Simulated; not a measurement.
# Zr2H4Pt2F4, a composed functional: a self-consistent calculation at fixed positions

Program: an electronic-structure code (development build), plane waves with its own PAW datasets. The cell is a stack of two films. It was generated, and needn't be a real material.

## Input

Lengths are in Å, energies in eV and positions fractional. Keys for the starting density, mixing and convergence are left out.

```yaml
crystal:
  lattice:
    - [2.967168, -0.008732, -0.000447]
    - [-0.716466, -2.97722, 0.010947]
    - [-0.002157, -0.051943, 14.288741]
  atoms:
    - { symbol: Zr, position: [0.435131, 0.748357, 0.040084] }
    - { symbol: Zr, position: [0.081408, 0.159106, 0.221547] }
    - { symbol: H, position: [0.131836, 0.193415, 0.075551] }
    - { symbol: H, position: [0.739448, 0.574322, 0.271954] }
    - { symbol: H, position: [0.438017, 0.787659, 0.183433] }
    - { symbol: H, position: [0.097173, 0.228387, 0.375764] }
    - { symbol: Pt, position: [0.265117, 0.805839, 0.577867] }
    - { symbol: Pt, position: [0.80268, 0.366771, 0.846954] }
    - { symbol: F, position: [0.820952, 0.047755, 0.652081] }
    - { symbol: F, position: [0.323387, 0.27816, 0.919633] }
    - { symbol: F, position: [0.25512, 0.545697, 0.771441] }
    - { symbol: F, position: [0.82468, 0.73118, 0.493758] }
kpoints:
  mp_grid: { grid: [6, 6, 2], shift: [0.0, 0.5, 0.0] }
magnetization:
  spin_polarized: false
scf:
  occupations: { method: fermi_dirac }
  lower_state_search: "off"
hamiltonian:
  pseudopotentials: { kind: paw }
  xc: { exchange: { rpbe: 0.77, slater: 0.23 }, correlation: lyp }
basis:
  ecutwfc: 420
```

## Result

- Free energy: -36446.2533 eV per cell, -3037.1878 eV per atom (its zero depends on the PAW datasets)
- Energy extrapolated to zero smearing: -36446.2033 eV per cell
- Valence electrons: 92
- k-points at the start of the run: 36
- Spin: not polarised

Electrons near each atom are the smooth valence density's integral over a sphere (radii in Å: Zr 1.40, H 0.66, Pt 1.40, F 0.96). The spheres may overlap, only waves up to 11 Å⁻¹ are summed, and the values aren't ionic charges.

| Atom | Electrons |
|---|---|
| Zr 1 | 10.42 |
| Zr 2 | 10.35 |
| H 3 | 0.81 |
| H 4 | 0.72 |
| H 5 | 0.80 |
| H 6 | 0.55 |
| Pt 7 | 17.67 |
| Pt 8 | 18.52 |
| F 9 | 6.79 |
| F 10 | 7.07 |
| F 11 | 6.95 |
| F 12 | 6.85 |

Long-wave Fourier components of the smooth valence density, as its integral over the cell times exp(-iG·r), in electrons:

| h k l | d, Å | Re | Im |
|---|---|---|---|
| 0 0 1 | 14.289 | 4.25 | 20.9 |
| 0 0 2 | 7.144 | 3.36 | -5.47 |
| 0 0 3 | 4.763 | -15.6 | 20.3 |
| 0 0 4 | 3.572 | -1.92 | -14.4 |
| 0 1 0 | 2.979 | -2.16 | 2.62 |
| 0 1 1 | 2.921 | -9.09 | -24.9 |
| 0 1 -1 | 2.912 | -11.2 | -8.68 |
| 1 0 0 | 2.887 | 4.78 | -6.37 |
| 0 0 5 | 2.858 | 8.71 | -11.9 |
| 1 0 1 | 2.830 | -9.76 | -1.10 |
| 1 0 -1 | 2.829 | -4.35 | 0.31 |
| 0 1 2 | 2.757 | 22.1 | -0.08 |
| 0 1 -2 | 2.743 | -13.9 | 33.8 |
| 1 0 2 | 2.678 | -18.8 | -2.05 |

This state isn't known to be the ground state.
